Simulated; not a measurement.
# Fe2Br4, PBE: a self-consistent calculation at fixed positions

Program: an electronic-structure code (development build), plane waves with its own PAW datasets. The cell is strained, with displaced atoms. It was generated, and needn't be a real material.

## Input

Lengths are in Å, energies in eV and positions fractional. Keys for the starting density, mixing and convergence are left out.

```yaml
crystal:
  lattice:
    - [5.637499, 3.179996, -0.015579]
    - [-1.938383, 3.282563, -0.012311]
    - [-0.002696, -0.025008, 6.216476]
  atoms:
    - { symbol: Fe, position: [0.009661, 0.99312, 0.008616] }
    - { symbol: Fe, position: [0.49767, 0.497361, 0.995919] }
    - { symbol: Br, position: [0.170265, 0.489314, 0.241714] }
    - { symbol: Br, position: [0.66937, 0.999878, 0.224143] }
    - { symbol: Br, position: [0.34405, 0.005801, 0.73601] }
    - { symbol: Br, position: [0.822249, 0.513192, 0.761642] }
kpoints:
  mp_grid: { grid: [3, 5, 3], shift: [0.5, 0.0, 0.0] }
magnetization:
  spin_polarized: false
scf:
  occupations: { method: fermi_dirac, width: 0.0103 }
  lower_state_search: "off"
hamiltonian:
  pseudopotentials: { kind: paw }
  xc: pbe
basis:
  ecutwfc: 420
```

## Result

- Free energy: -20093.5195 eV per cell, -3348.9199 eV per atom (its zero depends on the PAW datasets)
- Energy extrapolated to zero smearing: -20093.5195 eV per cell
- Valence electrons: 60
- k-points at the start of the run: 23
- Spin: not polarised

Electrons near each atom are the smooth valence density's integral over a sphere (radii in Å: Fe 1.40, Br 1.40). The spheres may overlap, only waves up to 11 Å⁻¹ are summed, and the values aren't ionic charges.

| Atom | Electrons |
|---|---|
| Fe 1 | 15.18 |
| Fe 2 | 15.24 |
| Br 3 | 6.03 |
| Br 4 | 6.03 |
| Br 5 | 6.00 |
| Br 6 | 6.02 |

Long-wave Fourier components of the smooth valence density, as the integral over the cell of the density times exp(-iG·r), in electrons:

| h k l | d, Å | Re | Im |
|---|---|---|---|
| 1 0 0 | 6.471 | -0.74 | -0.72 |
| 0 0 1 | 6.216 | 30.2 | -0.32 |
| 1 0 -1 | 4.494 | 0.50 | 1.72 |
| 1 0 1 | 4.472 | -0.34 | -1.56 |
| 0 1 0 | 3.811 | 0.01 | 0.26 |
| 1 -1 0 | 3.313 | 18.0 | -1.28 |
| 0 1 -1 | 3.259 | 0.13 | 1.24 |
| 1 1 0 | 3.256 | 16.9 | 0.32 |
| 0 1 1 | 3.240 | -0.53 | -0.57 |
| 2 0 0 | 3.236 | 17.0 | -1.02 |
| 0 0 2 | 3.108 | 11.4 | -2.07 |
| 1 -1 1 | 2.928 | 31.6 | -0.99 |
| 1 -1 -1 | 2.920 | 12.7 | -0.37 |
| 1 1 -1 | 2.894 | 13.2 | 1.22 |

This state isn't known to be the ground state. Spin polarisation was switched off, and a magnetic state may lie much lower.
